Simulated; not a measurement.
# MgBr2, a composed functional: a self-consistent calculation at fixed positions

Program: an electronic-structure code (development build), plane waves with its own PAW datasets. The cell is a known structure type with other elements put in, at an estimated volume. It was generated, and needn't be a real material.

## Input

Lengths are in Å, energies in eV and positions fractional. Keys for the starting density, mixing and convergence are left out.

```yaml
crystal:
  lattice:
    - [1.896299, 3.284482, 0.0]
    - [-1.896299, 3.284482, 0.0]
    - [0.0, 0.0, 6.307255]
  atoms:
    - { symbol: Mg, position: [0.0, 0.0, 0.0] }
    - { symbol: Br, position: [0.33333, 0.33334, 0.25] }
    - { symbol: Br, position: [0.66667, 0.66666, 0.75] }
kpoints:
  mp_grid: { grid: [6, 6, 3], shift: [0.0, 0.0, 0.0] }
magnetization:
  spin_polarized: false
scf:
  occupations: { method: fermi_dirac }
  lower_state_search: "off"
hamiltonian:
  pseudopotentials: { kind: paw }
  xc: { exchange: r2scan, correlation: pbe }
basis:
  ecutwfc: 500
```

## Result

- Free energy: -7516.5974 eV per cell, -2505.5325 eV per atom (its zero depends on the PAW datasets)
- Energy extrapolated to zero smearing: -7516.5974 eV per cell
- Valence electrons: 24
- k-points at the start of the run: 17
- Spin: not polarised

Electrons near each atom are the smooth valence density's integral over a sphere (radii in Å: Mg 1.40, Br 1.40). The spheres may overlap, only waves up to 11 Å⁻¹ are summed, and the values aren't ionic charges.

| Atom | Electrons |
|---|---|
| Mg 1 | 8.82 |
| Br 2 | 6.18 |
| Br 3 | 6.18 |

Long-wave Fourier components of the smooth valence density, as its integral over the cell times exp(-iG·r), in electrons:

| h k l | d, Å | Re | Im |
|---|---|---|---|
| 0 0 1 | 6.307 | 8.84 | 0.00 |
| 0 1 0 | 3.284 | 3.91 | 0.00 |
| 1 0 0 | 3.284 | 3.91 | 0.00 |
| 1 1 0 | 3.284 | 3.91 | 0.00 |
| 0 0 2 | 3.154 | 0.87 | 0.00 |
| 0 1 1 | 2.913 | 2.16 | 0.00 |
| 0 1 -1 | 2.913 | 11.6 | 0.00 |
| 1 0 1 | 2.913 | 2.16 | 0.00 |
| 1 0 -1 | 2.913 | 11.6 | 0.00 |
| 1 1 1 | 2.913 | 11.6 | 0.00 |
| 1 1 -1 | 2.913 | 2.16 | 0.00 |
| 0 1 2 | 2.275 | 7.46 | 0.00 |
| 0 1 -2 | 2.275 | 7.67 | 0.00 |
| 1 0 2 | 2.275 | 7.46 | 0.00 |

This state isn't known to be the ground state.
